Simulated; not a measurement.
# O4Ba2Br, r2SCAN: a self-consistent calculation at fixed positions

Program: an electronic-structure code (development build), plane waves with its own PAW datasets. The cell is a known structure type with other elements put in, then strained and with its atoms displaced. It was generated, and needn't be a real material.

## Input

Lengths are in Å, energies in eV and positions fractional. Keys for the starting density, mixing and convergence are left out.

```yaml
crystal:
  lattice:
    - [0.004296, 4.452888, -0.040893]
    - [4.36613, 0.004296, 0.064224]
    - [2.087952, 2.290521, -6.739894]
  atoms:
    - { symbol: O, position: [0.136801, 0.136723, 0.701356] }
    - { symbol: O, position: [0.842363, 0.860444, 0.300501] }
    - { symbol: O, position: [0.497436, 0.002596, 0.993009] }
    - { symbol: O, position: [0.00977, 0.494726, 0.001652] }
    - { symbol: Ba, position: [0.37232, 0.366724, 0.277892] }
    - { symbol: Ba, position: [0.672745, 0.636213, 0.689697] }
    - { symbol: Br, position: [0.992714, 0.009484, 0.006582] }
kpoints:
  mp_grid: { grid: [4, 4, 3], shift: [0.0, 0.5, 0.0] }
magnetization:
  spin_polarized: false
scf:
  occupations: { method: gaussian, width: 0.0793 }
  lower_state_search: "off"
hamiltonian:
  pseudopotentials: { kind: paw }
  xc: r2scan
basis:
  ecutwfc: 500
```

## Result

- Free energy: -16995.8438 eV per cell, -2427.9777 eV per atom (its zero depends on the PAW datasets)
- Energy extrapolated to zero smearing: -16995.8356 eV per cell
- Valence electrons: 51
- k-points at the start of the run: 24
- Spin: not polarised

Electrons near each atom are the smooth valence density's integral over a sphere (radii in Å: O 0.95, Ba 1.40, Br 1.40). The spheres may overlap, only waves up to 11 Å⁻¹ are summed, and the values aren't ionic charges.

| Atom | Electrons |
|---|---|
| O 1 | 5.55 |
| O 2 | 5.60 |
| O 3 | 5.51 |
| O 4 | 5.54 |
| Ba 5 | 7.31 |
| Ba 6 | 7.31 |
| Br 7 | 6.20 |

Long-wave Fourier components of the smooth valence density, as its integral over the cell times exp(-iG·r), in electrons:

| h k l | d, Å | Re | Im |
|---|---|---|---|
| 0 0 1 | 6.748 | 9.53 | -0.40 |
| 1 0 1 | 4.252 | 3.45 | -0.02 |
| 1 0 0 | 4.205 | 4.13 | 1.09 |
| 0 1 0 | 4.189 | 3.73 | -0.39 |
| 0 1 1 | 4.118 | 3.80 | -0.85 |
| 0 0 2 | 3.374 | -2.19 | -1.31 |
| 1 0 2 | 3.194 | 0.84 | -1.02 |
| 0 1 -1 | 3.179 | 0.83 | -1.41 |
| 1 0 -1 | 3.136 | 0.65 | -2.18 |
| 1 1 1 | 3.120 | 10.1 | 0.12 |
| 1 -1 0 | 3.113 | 10.0 | 0.13 |
| 0 1 2 | 3.088 | 0.41 | 1.26 |
| 1 -1 1 | 2.864 | -9.81 | 0.19 |
| 1 1 0 | 2.841 | -9.75 | 0.17 |

This state isn't known to be the ground state.
